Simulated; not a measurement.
# Mg8Ca4, PBE: a self-consistent calculation at fixed positions

Program: an electronic-structure code (development build), plane waves with its own PAW datasets. The cell is a slab in vacuum. It was generated, and needn't be a real material.

## Input

Lengths are in Å, energies in eV and positions fractional. Keys for the starting density, mixing and convergence are left out.

```yaml
crystal:
  lattice:
    - [6.267624, 0.0, 0.0]
    - [3.160819, -11.475358, 0.0]
    - [0.0, 0.0, 17.13566]
  atoms:
    - { symbol: Mg, position: [0.046937, 0.054204, 0.055693] }
    - { symbol: Mg, position: [0.263715, 0.63845, 0.194541] }
    - { symbol: Mg, position: [0.119648, 0.425873, 0.222925] }
    - { symbol: Mg, position: [0.205622, 0.786493, 0.028622] }
    - { symbol: Mg, position: [0.617675, 0.426015, 0.21801] }
    - { symbol: Mg, position: [0.367508, 0.899186, 0.168401] }
    - { symbol: Mg, position: [0.949586, 0.31272, 0.061413] }
    - { symbol: Mg, position: [0.893585, 0.905793, 0.167798] }
    - { symbol: Ca, position: [0.521997, 0.152121, 0.127572] }
    - { symbol: Ca, position: [0.778104, 0.62139, 0.087455] }
    - { symbol: Ca, position: [0.364139, 0.451458, 0.014435] }
    - { symbol: Ca, position: [0.036332, 0.128023, 0.251881] }
kpoints:
  mp_grid: { grid: [3, 2, 1], shift: [0.0, 0.0, 0.0] }
magnetization:
  spin_polarized: false
scf:
  occupations: { method: fermi_dirac }
  lower_state_search: "off"
hamiltonian:
  pseudopotentials: { kind: paw }
  xc: pbe
basis:
  ecutwfc: 420
```

## Result

- Free energy: -22652.8498 eV per cell, -1887.7375 eV per atom (its zero depends on the PAW datasets)
- Energy extrapolated to zero smearing: -22652.6868 eV per cell
- Valence electrons: 120
- k-points at the start of the run: 4
- Spin: not polarised

Electrons near each atom are the smooth valence density's integral over a sphere (radii in Å: Mg 1.40, Ca 1.40). The spheres may overlap, only waves up to 11 Å⁻¹ are summed, and the values aren't ionic charges.

| Atom | Electrons |
|---|---|
| Mg 1 | 8.84 |
| Mg 2 | 8.79 |
| Mg 3 | 8.78 |
| Mg 4 | 8.76 |
| Mg 5 | 8.79 |
| Mg 6 | 8.84 |
| Mg 7 | 8.77 |
| Mg 8 | 8.84 |
| Ca 9 | 8.32 |
| Ca 10 | 8.30 |
| Ca 11 | 8.28 |
| Ca 12 | 8.32 |

Long-wave Fourier components of the smooth valence density, as its integral over the cell times exp(-iG·r), in electrons:

| h k l | d, Å | Re | Im |
|---|---|---|---|
| 0 0 1 | 17.136 | 69.5 | -77.4 |
| 0 1 0 | 11.475 | -3.96 | -3.67 |
| 0 1 1 | 9.535 | -4.78 | 2.78 |
| 0 1 -1 | 9.535 | 2.65 | 0.72 |
| 0 0 2 | 8.568 | -8.13 | -63.8 |
| 0 1 2 | 6.865 | 4.65 | -1.38 |
| 0 1 -2 | 6.865 | -2.55 | 8.15 |
| 1 1 0 | 6.050 | 21.4 | -5.95 |
| 1 0 0 | 6.043 | 15.5 | -17.1 |
| 0 2 0 | 5.738 | 11.7 | 7.59 |
| 0 0 3 | 5.712 | -18.1 | -8.25 |
| 1 1 1 | 5.705 | 9.42 | -13.3 |
| 1 1 -1 | 5.705 | 17.3 | 7.42 |
| 1 0 1 | 5.699 | 0.49 | -18.8 |

This state isn't known to be the ground state.
